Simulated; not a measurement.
# Ca2Mg4Bi4, PBE: a self-consistent calculation at fixed positions

Program: an electronic-structure code (development build), plane waves with its own PAW datasets. The cell is a slab in vacuum. It was generated, and needn't be a real material.

## Input

Lengths are in Å, energies in eV and positions fractional. Keys for the starting density, mixing and convergence are left out.

```yaml
crystal:
  lattice:
    - [4.782794, 0.0, 0.0]
    - [0.579838, -7.629646, 0.0]
    - [0.0, 0.0, 18.607503]
  atoms:
    - { symbol: Ca, position: [0.582588, 0.960582, 0.166173] }
    - { symbol: Ca, position: [0.02213, 0.97913, 0.378263] }
    - { symbol: Mg, position: [0.104478, 0.661312, 0.108017] }
    - { symbol: Mg, position: [0.596219, 0.591147, 0.307947] }
    - { symbol: Mg, position: [0.556802, 0.388704, 0.037359] }
    - { symbol: Mg, position: [0.014856, 0.327302, 0.2408] }
    - { symbol: Bi, position: [0.076049, 0.172403, 0.089559] }
    - { symbol: Bi, position: [0.479458, 0.262416, 0.316768] }
    - { symbol: Bi, position: [0.58076, 0.744315, 0.042223] }
    - { symbol: Bi, position: [0.026232, 0.750691, 0.240616] }
kpoints:
  mp_grid: { grid: [4, 3, 1], shift: [0.0, 0.0, 0.0] }
magnetization:
  spin_polarized: false
scf:
  occupations: { method: fermi_dirac }
  lower_state_search: "off"
hamiltonian:
  pseudopotentials: { kind: paw }
  xc: pbe
basis:
  ecutwfc: 420
```

## Result

- Free energy: -60915.5806 eV per cell, -6091.5581 eV per atom (its zero depends on the PAW datasets)
- Energy extrapolated to zero smearing: -60915.5117 eV per cell
- Valence electrons: 120
- k-points at the start of the run: 7
- Spin: not polarised

Electrons near each atom are the smooth valence density's integral over a sphere (radii in Å: Ca 1.40, Mg 1.40, Bi 1.40). The spheres may overlap, only waves up to 11 Å⁻¹ are summed, and the values aren't ionic charges.

| Atom | Electrons |
|---|---|
| Ca 1 | 8.54 |
| Ca 2 | 8.32 |
| Mg 3 | 9.06 |
| Mg 4 | 8.94 |
| Mg 5 | 8.81 |
| Mg 6 | 8.91 |
| Bi 7 | 12.92 |
| Bi 8 | 13.06 |
| Bi 9 | 13.05 |
| Bi 10 | 13.12 |

Long-wave Fourier components of the smooth valence density, as its integral over the cell times exp(-iG·r), in electrons:

| h k l | d, Å | Re | Im |
|---|---|---|---|
| 0 0 1 | 18.608 | 33.9 | -82.6 |
| 0 0 2 | 9.304 | -15.4 | -18.1 |
| 0 1 0 | 7.630 | -2.04 | 3.65 |
| 0 1 1 | 7.059 | -3.63 | 8.20 |
| 0 1 -1 | 7.059 | -5.58 | 6.92 |
| 0 0 3 | 6.202 | 23.7 | -12.4 |
| 0 1 2 | 5.900 | 10.1 | 0.24 |
| 0 1 -2 | 5.900 | -6.88 | 3.22 |
| 0 1 3 | 4.813 | -13.5 | -16.5 |
| 0 1 -3 | 4.813 | -11.5 | 2.88 |
| 1 0 0 | 4.769 | 1.08 | 1.45 |
| 0 0 4 | 4.652 | 3.13 | -36.9 |
| 1 0 1 | 4.620 | -4.51 | -6.11 |
| 1 0 -1 | 4.620 | -2.78 | 8.34 |

This state isn't known to be the ground state.
